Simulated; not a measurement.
# MnBr2, r2SCAN: a self-consistent calculation at fixed positions

Program: an electronic-structure code (development build), plane waves with its own PAW datasets. The cell is a known structure type with other elements put in, then strained and with its atoms displaced. It was generated, and needn't be a real material.

## Input

Lengths are in Å, energies in eV and positions fractional. Keys for the starting density, mixing and convergence are left out.

```yaml
crystal:
  lattice:
    - [3.87469, 0.029184, 0.018443]
    - [-1.912071, 3.293539, 0.02462]
    - [0.012288, -2.143681, 6.121914]
  atoms:
    - { symbol: Mn, position: [0.995764, 0.963146, 0.011763] }
    - { symbol: Br, position: [0.291354, 0.523621, 0.736643] }
    - { symbol: Br, position: [0.776289, 0.505789, 0.265831] }
kpoints:
  mp_grid: { grid: [5, 6, 3], shift: [0.5, 0.0, 0.0] }
magnetization:
  spin_polarized: false
scf:
  occupations: { method: fermi_dirac }
  lower_state_search: "off"
hamiltonian:
  pseudopotentials: { kind: paw }
  xc: r2scan
basis:
  ecutwfc: 500
```

## Result

- Free energy: -9489.3688 eV per cell, -3163.1229 eV per atom (its zero depends on the PAW datasets)
- Energy extrapolated to zero smearing: -9489.2566 eV per cell
- Valence electrons: 29
- k-points at the start of the run: 46
- Spin: not polarised

Electrons near each atom are the smooth valence density's integral over a sphere (radii in Å: Mn 1.40, Br 1.40). The spheres may overlap, only waves up to 11 Å⁻¹ are summed, and the values aren't ionic charges.

| Atom | Electrons |
|---|---|
| Mn 1 | 13.87 |
| Br 2 | 6.04 |
| Br 3 | 6.06 |

Long-wave Fourier components of the smooth valence density, as its integral over the cell times exp(-iG·r), in electrons:

| h k l | d, Å | Re | Im |
|---|---|---|---|
| 0 0 1 | 6.143 | 12.4 | -0.96 |
| 1 0 0 | 3.321 | 10.6 | 0.37 |
| 1 -1 0 | 3.270 | 10.5 | -2.19 |
| 0 1 -1 | 3.244 | 11.2 | 3.18 |
| 1 0 -1 | 3.143 | 4.56 | 2.36 |
| 0 1 0 | 3.133 | 4.21 | 3.04 |
| 1 -1 1 | 3.122 | 4.13 | -2.16 |
| 0 0 2 | 3.072 | 4.50 | -1.48 |
| 1 0 1 | 2.741 | 14.3 | -1.47 |
| 1 -1 -1 | 2.697 | 14.0 | -1.76 |
| 0 1 -2 | 2.662 | 13.1 | 3.27 |
| 0 1 1 | 2.487 | 9.09 | 1.46 |
| 1 -1 2 | 2.465 | 9.14 | -3.24 |
| 1 0 -2 | 2.463 | 9.67 | 1.46 |

This state isn't known to be the ground state.
